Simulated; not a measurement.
# Os4Se8S, PBE: a self-consistent calculation at fixed positions

Program: an electronic-structure code (development build), plane waves with its own PAW datasets. The cell is a crystal's, with a point defect. It was generated, and needn't be a real material.

## Input

Lengths are in Å, energies in eV and positions fractional. Keys for the starting density, mixing and convergence are left out.

```yaml
crystal:
  lattice:
    - [5.940538, 0.011808, -0.011929]
    - [0.011808, 5.888448, -0.072387]
    - [-0.011929, -0.072387, 6.018389]
  atoms:
    - { symbol: Os, position: [0.999361, 0.999935, 0.996902] }
    - { symbol: Os, position: [0.493194, 0.008668, 0.504055] }
    - { symbol: Os, position: [0.494699, 0.496686, 0.010677] }
    - { symbol: Os, position: [0.002254, 0.507612, 0.487737] }
    - { symbol: Se, position: [0.384826, 0.387055, 0.384016] }
    - { symbol: Se, position: [0.111296, 0.61205, 0.879201] }
    - { symbol: Se, position: [0.878394, 0.114529, 0.603452] }
    - { symbol: Se, position: [0.612086, 0.886616, 0.117607] }
    - { symbol: Se, position: [0.608805, 0.61268, 0.620411] }
    - { symbol: Se, position: [0.878875, 0.380184, 0.120753] }
    - { symbol: Se, position: [0.112369, 0.874143, 0.382849] }
    - { symbol: Se, position: [0.38017, 0.121044, 0.876016] }
    - { symbol: S, position: [0.849192, 0.683458, 0.151224] }
kpoints:
  mp_grid: { grid: [3, 3, 3], shift: [0.0, 0.0, 0.0] }
magnetization:
  spin_polarized: false
scf:
  occupations: { method: fermi_dirac }
  lower_state_search: "off"
hamiltonian:
  pseudopotentials: { kind: paw }
  xc: pbe
basis:
  ecutwfc: 420
```

## Result

- Free energy: -90180.3160 eV per cell, -6936.9474 eV per atom (its zero depends on the PAW datasets)
- Energy extrapolated to zero smearing: -90180.2289 eV per cell
- Valence electrons: 198
- k-points at the start of the run: 14
- Spin: not polarised

Electrons near each atom are the smooth valence density's integral over a sphere (radii in Å: Os 1.40, Se 1.40, S 1.32). The spheres may overlap, only waves up to 11 Å⁻¹ are summed, and the values aren't ionic charges.

| Atom | Electrons |
|---|---|
| Os 1 | 15.28 |
| Os 2 | 15.16 |
| Os 3 | 15.22 |
| Os 4 | 15.26 |
| Se 5 | 15.44 |
| Se 6 | 15.55 |
| Se 7 | 15.31 |
| Se 8 | 16.06 |
| Se 9 | 15.29 |
| Se 10 | 16.29 |
| Se 11 | 15.55 |
| Se 12 | 15.43 |
| S 13 | 7.48 |

Long-wave Fourier components of the smooth valence density, as its integral over the cell times exp(-iG·r), in electrons:

| h k l | d, Å | Re | Im |
|---|---|---|---|
| 0 0 1 | 6.017 | 1.26 | -5.44 |
| 1 0 0 | 5.941 | 2.13 | 2.96 |
| 0 1 0 | 5.887 | -2.96 | 3.65 |
| 0 1 -1 | 4.260 | -4.06 | -1.23 |
| 1 0 -1 | 4.236 | -2.79 | 5.01 |
| 1 0 1 | 4.219 | 5.10 | -1.04 |
| 1 1 0 | 4.190 | -2.68 | 3.95 |
| 1 -1 0 | 4.173 | 1.28 | -4.49 |
| 0 1 1 | 4.158 | 1.85 | 4.35 |
| 1 1 -1 | 3.471 | -0.47 | -2.25 |
| 1 -1 1 | 3.453 | 3.49 | -1.22 |
| 1 1 1 | 3.406 | 0.23 | -0.40 |
| 1 -1 -1 | 3.406 | 5.64 | -0.64 |
| 0 0 2 | 3.009 | 43.6 | -2.03 |

This state isn't known to be the ground state.
